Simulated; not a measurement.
# In2Pd2, HSE06: a self-consistent calculation at fixed positions

Program: an electronic-structure code (development build), plane waves with its own PAW datasets. The cell is a known structure type with other elements put in, at an estimated volume. It was generated, and needn't be a real material.

## Input

Lengths are in Å, energies in eV and positions fractional. Keys for the starting density, mixing and convergence are left out.

```yaml
crystal:
  lattice:
    - [3.96272871, 0.0, 0.0]
    - [1.98136436, -5.32257051, 0.0]
    - [0.0, 0.0, -4.09621048]
  atoms:
    - { symbol: In, position: [0.398, 0.204, 0.75], spin: 0.0 }
    - { symbol: In, position: [0.602, 0.796, 0.25], spin: 0.0 }
    - { symbol: Pd, position: [0.145, 0.71, 0.75], spin: 1.0 }
    - { symbol: Pd, position: [0.855, 0.29, 0.25], spin: 1.0 }
kpoints:
  mp_grid: { grid: [3, 2, 3], shift: [0, 0, 0] }
magnetization:
  spin_polarized: true
scf:
  occupations: { method: gaussian, width: 0.0759 }
hamiltonian:
  pseudopotentials: { kind: paw }
  xc: hse06
basis:
  ecutwfc: 420
```

## Result

The hybrid ran on the mesh above. Its free energy and density were then corrected to a 5×4×5 mesh, by adding the change that a PBE run showed between the two meshes.

- Free energy: -25155.3965 eV per cell, -6288.8491 eV per atom (its zero depends on the PAW datasets)
- Valence electrons: 62
- k-points at the start of the run: 8
- Spin: collinear, with every site's spin moment under 0.01 μB

Electrons near each atom are the smooth valence density's integral over a sphere (radii in Å: In 1.40, Pd 1.40). The spheres may overlap, only waves up to 11 Å⁻¹ are summed, and the values aren't ionic charges.

| Atom | Electrons |
|---|---|
| In 1 | 11.42 |
| In 2 | 11.42 |
| Pd 3 | 17.18 |
| Pd 4 | 17.18 |

Long-wave Fourier components of the smooth valence density, as its integral over the cell times exp(-iG·r), in electrons:

| h k l | d, Å | Re | Im |
|---|---|---|---|
| 0 1 0 | 5.323 | -1.75 | 0.00 |
| 1 0 0 | 3.714 | 2.34 | 0.00 |
| 1 1 0 | 3.714 | 2.34 | 0.00 |
| 0 1 1 | 3.246 | -8.63 | 0.00 |
| 0 1 -1 | 3.246 | 8.63 | 0.00 |
| 1 0 1 | 2.751 | 25.4 | 0.00 |
| 1 0 -1 | 2.751 | -25.4 | 0.00 |
| 1 1 1 | 2.751 | -25.4 | 0.00 |
| 1 1 -1 | 2.751 | 25.4 | 0.00 |
| 0 2 0 | 2.661 | -29.6 | 0.00 |
| 1 -1 0 | 2.643 | -14.6 | 0.00 |
| 1 2 0 | 2.643 | -14.6 | 0.00 |
| 0 2 1 | 2.232 | 14.3 | 0.00 |
| 0 2 -1 | 2.232 | -14.3 | 0.00 |

This state isn't known to be the ground state.
